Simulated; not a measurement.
# Sm2Ru5In9, a composed functional: a self-consistent calculation at fixed positions

Program: an electronic-structure code (development build), plane waves with its own PAW datasets. The cell is a known structure type with other elements put in, at an estimated volume. It was generated, and needn't be a real material.

## Input

Lengths are in Å, energies in eV and positions fractional. Keys for the starting density, mixing and convergence are left out.

```yaml
crystal:
  lattice:
    - [0.0, 6.726856, 0.0]
    - [6.726856, 0.0, 0.0]
    - [3.363428, 3.363428, -7.37793]
  atoms:
    - { symbol: Sm, position: [0.5, 0.0, 0.0] }
    - { symbol: Sm, position: [0.0, 0.5, 0.0] }
    - { symbol: Ru, position: [0.1797, 0.1797, 0.6406] }
    - { symbol: Ru, position: [0.8203, 0.8203, 0.3594] }
    - { symbol: Ru, position: [0.75, 0.25, 0.5] }
    - { symbol: Ru, position: [0.25, 0.75, 0.5] }
    - { symbol: Ru, position: [0.5, 0.5, 0.0] }
    - { symbol: In, position: [0.4404, 0.4404, 0.6999] }
    - { symbol: In, position: [0.4404, 0.8597, 0.6999] }
    - { symbol: In, position: [0.8597, 0.8597, 0.6999] }
    - { symbol: In, position: [0.8597, 0.4404, 0.6999] }
    - { symbol: In, position: [0.5596, 0.1403, 0.3001] }
    - { symbol: In, position: [0.5596, 0.5596, 0.3001] }
    - { symbol: In, position: [0.1403, 0.5596, 0.3001] }
    - { symbol: In, position: [0.1403, 0.1403, 0.3001] }
    - { symbol: In, position: [0.0, 0.0, 0.0] }
kpoints:
  mp_grid: { grid: [3, 3, 3], shift: [0.0, 0.0, 0.5] }
magnetization:
  spin_polarized: false
scf:
  occupations: { method: cold, width: 0.0983 }
  lower_state_search: "off"
hamiltonian:
  pseudopotentials: { kind: paw }
  xc:
    exchange: { pbe: { weight: 1.0, kappa: 1.191, mu: 0.2758 } }
    correlation: { pbe: { weight: 1.0, beta: 0.0833 } }
basis:
  ecutwfc: 420
```

## Result

- Free energy: -97018.3430 eV per cell, -6063.6464 eV per atom (its zero depends on the PAW datasets)
- Energy extrapolated to zero smearing: -97018.3522 eV per cell
- Valence electrons: 229
- k-points at the start of the run: 6
- Spin: not polarised

Electrons near each atom are the smooth valence density's integral over a sphere (radii in Å: Sm 1.40, Ru 1.40, In 1.40). The spheres may overlap, only waves up to 11 Å⁻¹ are summed, and the values aren't ionic charges.

| Atom | Electrons |
|---|---|
| Sm 1 | 13.70 |
| Sm 2 | 13.70 |
| Ru 3 | 14.95 |
| Ru 4 | 14.95 |
| Ru 5 | 15.03 |
| Ru 6 | 15.03 |
| Ru 7 | 14.90 |
| In 8 | 11.61 |
| In 9 | 11.61 |
| In 10 | 11.61 |
| In 11 | 11.61 |
| In 12 | 11.61 |
| In 13 | 11.61 |
| In 14 | 11.61 |
| In 15 | 11.61 |
| In 16 | 11.53 |

Long-wave Fourier components of the smooth valence density, as its integral over the cell times exp(-iG·r), in electrons:

| h k l | d, Å | Re | Im |
|---|---|---|---|
| 0 0 1 | 7.378 | -22.2 | 0.00 |
| 0 1 0 | 6.121 | -4.09 | 0.00 |
| 0 1 1 | 6.121 | -4.09 | 0.00 |
| 1 0 0 | 6.121 | -4.09 | 0.00 |
| 1 0 1 | 6.121 | -4.09 | 0.00 |
| 1 1 1 | 4.757 | 4.14 | 0.00 |
| 1 -1 0 | 4.757 | 4.14 | 0.00 |
| 1 1 0 | 3.998 | 6.88 | 0.00 |
| 1 1 2 | 3.998 | 6.88 | 0.00 |
| 1 -1 1 | 3.998 | 6.88 | 0.00 |
| 1 -1 -1 | 3.998 | 6.88 | 0.00 |
| 0 1 2 | 3.970 | -8.18 | 0.00 |
| 0 1 -1 | 3.970 | -8.18 | 0.00 |
| 1 0 2 | 3.970 | -8.18 | 0.00 |

A later search on this cell and these settings reached a state 6.2 meV per atom lower, so the state above isn't the ground state.
